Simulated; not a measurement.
# O4Ta4N4, a composed functional: a self-consistent calculation at fixed positions

Program: an electronic-structure code (development build), plane waves with its own PAW datasets. The cell matches entry 1528855 of the Crystallography Open Database, at 0.989 times its volume per atom.

## Input

Lengths are in Å, energies in eV and positions fractional. Keys for the starting density, mixing and convergence are left out.

```yaml
crystal:
  lattice:
    - [0.0, 3.876929, 0.0]
    - [6.469786, -1.938465, 0.0]
    - [2.005403, 0.0, -6.394148]
  atoms:
    - { symbol: O, position: [0.1347, 0.2694, 0.7891] }
    - { symbol: O, position: [0.8653, 0.7306, 0.2109] }
    - { symbol: O, position: [0.3586, 0.7172, 0.5069] }
    - { symbol: O, position: [0.6414, 0.2828, 0.4931] }
    - { symbol: Ta, position: [0.6024, 0.2048, 0.7937] }
    - { symbol: Ta, position: [0.3976, 0.7952, 0.2063] }
    - { symbol: Ta, position: [0.311, 0.622, 0.8058] }
    - { symbol: Ta, position: [0.689, 0.378, 0.1942] }
    - { symbol: "N", position: [0.7586, 0.5172, 0.8525] }
    - { symbol: "N", position: [0.2414, 0.4828, 0.1475] }
    - { symbol: "N", position: [0.4458, 0.8916, 0.8628] }
    - { symbol: "N", position: [0.5542, 0.1084, 0.1372] }
kpoints:
  mp_grid: { grid: [5, 3, 3], shift: [0.0, 0.5, 0.0] }
magnetization:
  spin_polarized: false
scf:
  occupations: { method: fermi_dirac, width: 0.0468 }
  lower_state_search: "off"
hamiltonian:
  pseudopotentials: { kind: paw }
  xc: { exchange: { pbe: 0.23, rpbe: 0.77 }, correlation: pbe }
basis:
  ecutwfc: 420
```

## Result

- Free energy: -43596.3096 eV per cell, -3633.0258 eV per atom (its zero depends on the PAW datasets)
- Energy extrapolated to zero smearing: -43596.3096 eV per cell
- Valence electrons: 96
- k-points at the start of the run: 23
- Spin: not polarised

Electrons near each atom are the smooth valence density's integral over a sphere (radii in Å: O 0.95, Ta 1.40, N 1.02). The spheres may overlap, only waves up to 11 Å⁻¹ are summed, and the values aren't ionic charges.

| Atom | Electrons |
|---|---|
| O 1 | 5.82 |
| O 2 | 5.82 |
| O 3 | 5.81 |
| O 4 | 5.81 |
| Ta 5 | 11.84 |
| Ta 6 | 11.84 |
| Ta 7 | 11.86 |
| Ta 8 | 11.86 |
| N 9 | 5.14 |
| N 10 | 5.14 |
| N 11 | 5.18 |
| N 12 | 5.18 |

Long-wave Fourier components of the smooth valence density, as its integral over the cell times exp(-iG·r), in electrons:

| h k l | d, Å | Re | Im |
|---|---|---|---|
| 0 0 1 | 6.394 | 16.3 | 0.00 |
| 0 1 0 | 6.173 | -15.0 | 0.00 |
| 0 1 1 | 5.305 | 8.08 | 0.00 |
| 0 1 -1 | 3.897 | -10.9 | 0.00 |
| 1 -1 0 | 3.699 | -25.3 | 0.00 |
| 1 0 0 | 3.699 | -25.3 | 0.00 |
| 1 0 1 | 3.334 | 5.55 | 0.00 |
| 1 -1 -1 | 3.334 | 5.55 | 0.00 |
| 0 1 2 | 3.266 | 5.12 | 0.00 |
| 0 0 2 | 3.197 | -24.1 | 0.00 |
| 0 2 1 | 3.177 | 22.3 | 0.00 |
| 0 2 0 | 3.087 | -19.4 | 0.00 |
| 1 -1 1 | 3.084 | -8.48 | 0.00 |
| 1 0 -1 | 3.084 | -8.48 | 0.00 |

This state isn't known to be the ground state.
